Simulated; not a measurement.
# TmCu5, PBE: a self-consistent calculation at fixed positions

Program: an electronic-structure code (development build), plane waves with its own PAW datasets. The cell is strained, with displaced atoms. It was generated, and needn't be a real material.

## Input

Lengths are in Å, energies in eV and positions fractional. Keys for the starting density, mixing and convergence are left out.

```yaml
crystal:
  lattice:
    - [0.032655, 3.280584, 3.306688]
    - [3.41696, 0.028723, 3.31062]
    - [3.398593, 3.266149, 0.047089]
  atoms:
    - { symbol: Tm, position: [0.991686, 0.994606, 0.008074], spin: 1.49 }
    - { symbol: Cu, position: [0.618871, 0.624267, 0.626937], spin: 1.49 }
    - { symbol: Cu, position: [0.137877, 0.607217, 0.626955], spin: 1.49 }
    - { symbol: Cu, position: [0.622775, 0.624198, 0.125382], spin: 1.49 }
    - { symbol: Cu, position: [0.623773, 0.121305, 0.626379], spin: 1.49 }
    - { symbol: Cu, position: [0.231931, 0.250067, 0.252699], spin: 1.49 }
kpoints:
  mp_grid: { grid: [5, 5, 5], shift: [0.5, 0.0, 0.0] }
magnetization:
  spin_polarized: true
scf:
  occupations: { method: fermi_dirac }
  lower_state_search: "off"
hamiltonian:
  pseudopotentials: { kind: paw }
  xc: pbe
basis:
  ecutwfc: 420
```

## Result

- Free energy: -46037.1034 eV per cell, -7672.8506 eV per atom (its zero depends on the PAW datasets)
- Valence electrons: 118
- Spin: collinear
- Total spin moment of the cell: about 1.4 μB

Electrons near each atom are the smooth valence density's integral over a sphere (radii in Å: Tm 1.40, Cu 1.40). The spheres may overlap, only waves up to 11 Å⁻¹ are summed, and the values aren't ionic charges. The spin moments are the program's own, from other spheres that don't overlap.

| Atom | Electrons | Spin moment, μB |
|---|---|---|
| Tm 1 | 21.20 | 1.47 |
| Cu 2 | 19.08 | 0.00 |
| Cu 3 | 19.13 | 0.00 |
| Cu 4 | 19.15 | 0.00 |
| Cu 5 | 19.13 | 0.00 |
| Cu 6 | 18.65 | 0.00 |

Long-wave Fourier components of the smooth valence density, as its integral over the cell times exp(-iG·r), in electrons:

| h k l | d, Å | Re | Im |
|---|---|---|---|
| 1 1 1 | 3.864 | -6.03 | -6.38 |
| 0 1 0 | 3.819 | -5.85 | 6.04 |
| 1 0 0 | 3.815 | -4.61 | 6.07 |
| 0 0 1 | 3.792 | -4.74 | 6.04 |
| 0 1 1 | 3.391 | 2.63 | 0.06 |
| 1 1 0 | 3.285 | 1.43 | -0.28 |
| 1 0 1 | 3.259 | 3.05 | -1.49 |
| 1 2 1 | 2.377 | 26.1 | 3.06 |
| 1 1 2 | 2.355 | 26.0 | 0.64 |
| 1 -1 0 | 2.345 | 26.2 | 4.87 |
| 1 0 -1 | 2.342 | 25.8 | 4.53 |
| 2 1 1 | 2.329 | 25.6 | 4.47 |
| 0 1 -1 | 2.298 | 25.5 | 2.58 |
| 1 2 2 | 2.045 | 28.7 | -27.9 |

This state isn't known to be the ground state. An open f shell has many self-consistent states, and a run often ends in a higher one.
